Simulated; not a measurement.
# Zr4Ni2, revPBE: a self-consistent calculation at fixed positions

Program: an electronic-structure code (development build), plane waves with its own PAW datasets. The cell matches entry 1539772 of the Crystallography Open Database, at 0.972 times its volume per atom.

## Input

Lengths are in Å, energies in eV and positions fractional. Keys for the starting density, mixing and convergence are left out.

```yaml
crystal:
  lattice:
    - [-3.21340625, 3.21340625, 2.6081714]
    - [3.21340625, -3.21340625, 2.6081714]
    - [3.21340625, 3.21340625, -2.6081714]
  atoms:
    - { symbol: Zr, position: [0.6641, 0.1641, 0.8282] }
    - { symbol: Zr, position: [0.1641, 0.3359, 0.5] }
    - { symbol: Zr, position: [0.3359, 0.8359, 0.1718] }
    - { symbol: Zr, position: [0.8359, 0.6641, 0.5] }
    - { symbol: Ni, position: [0.25, 0.25, 0.0] }
    - { symbol: Ni, position: [0.75, 0.75, 0.0] }
kpoints:
  mp_grid: { grid: [5, 5, 4], shift: [0.5, 0.5, 0.0] }
magnetization:
  spin_polarized: false
scf:
  occupations: { method: fermi_dirac }
  lower_state_search: "off"
hamiltonian:
  pseudopotentials: { kind: paw }
  xc: revpbe
basis:
  ecutwfc: 420
```

## Result

- Free energy: -28443.3666 eV per cell, -4740.5611 eV per atom (its zero depends on the PAW datasets)
- Energy extrapolated to zero smearing: -28443.2627 eV per cell
- Valence electrons: 84
- k-points at the start of the run: 33
- Spin: not polarised

Electrons near each atom are the smooth valence density's integral over a sphere (radii in Å: Zr 1.40, Ni 1.38). The spheres may overlap, only waves up to 11 Å⁻¹ are summed, and the values aren't ionic charges.

| Atom | Electrons |
|---|---|
| Zr 1 | 10.13 |
| Zr 2 | 10.13 |
| Zr 3 | 10.13 |
| Zr 4 | 10.13 |
| Ni 5 | 17.89 |
| Ni 6 | 17.89 |

Long-wave Fourier components of the smooth valence density, as its integral over the cell times exp(-iG·r), in electrons:

| h k l | d, Å | Re | Im |
|---|---|---|---|
| 1 -1 0 | 4.544 | 22.5 | 0.00 |
| 0 0 1 | 4.544 | 22.5 | 0.00 |
| 1 -1 -1 | 3.213 | 16.0 | 0.00 |
| 1 -1 1 | 3.213 | 16.0 | 0.00 |
| 1 1 -1 | 2.608 | -5.61 | 0.00 |
| 0 1 1 | 2.517 | 14.1 | 0.00 |
| 0 1 -2 | 2.517 | -14.1 | 0.00 |
| 1 0 1 | 2.517 | -14.1 | 0.00 |
| 1 0 -2 | 2.517 | 14.1 | 0.00 |
| 1 -2 0 | 2.517 | -14.1 | 0.00 |
| 1 -2 1 | 2.517 | 14.1 | 0.00 |
| 2 -1 0 | 2.517 | 14.1 | 0.00 |
| 2 -1 -1 | 2.517 | -14.1 | 0.00 |
| 2 -2 0 | 2.272 | 26.5 | 0.00 |

This state isn't known to be the ground state.
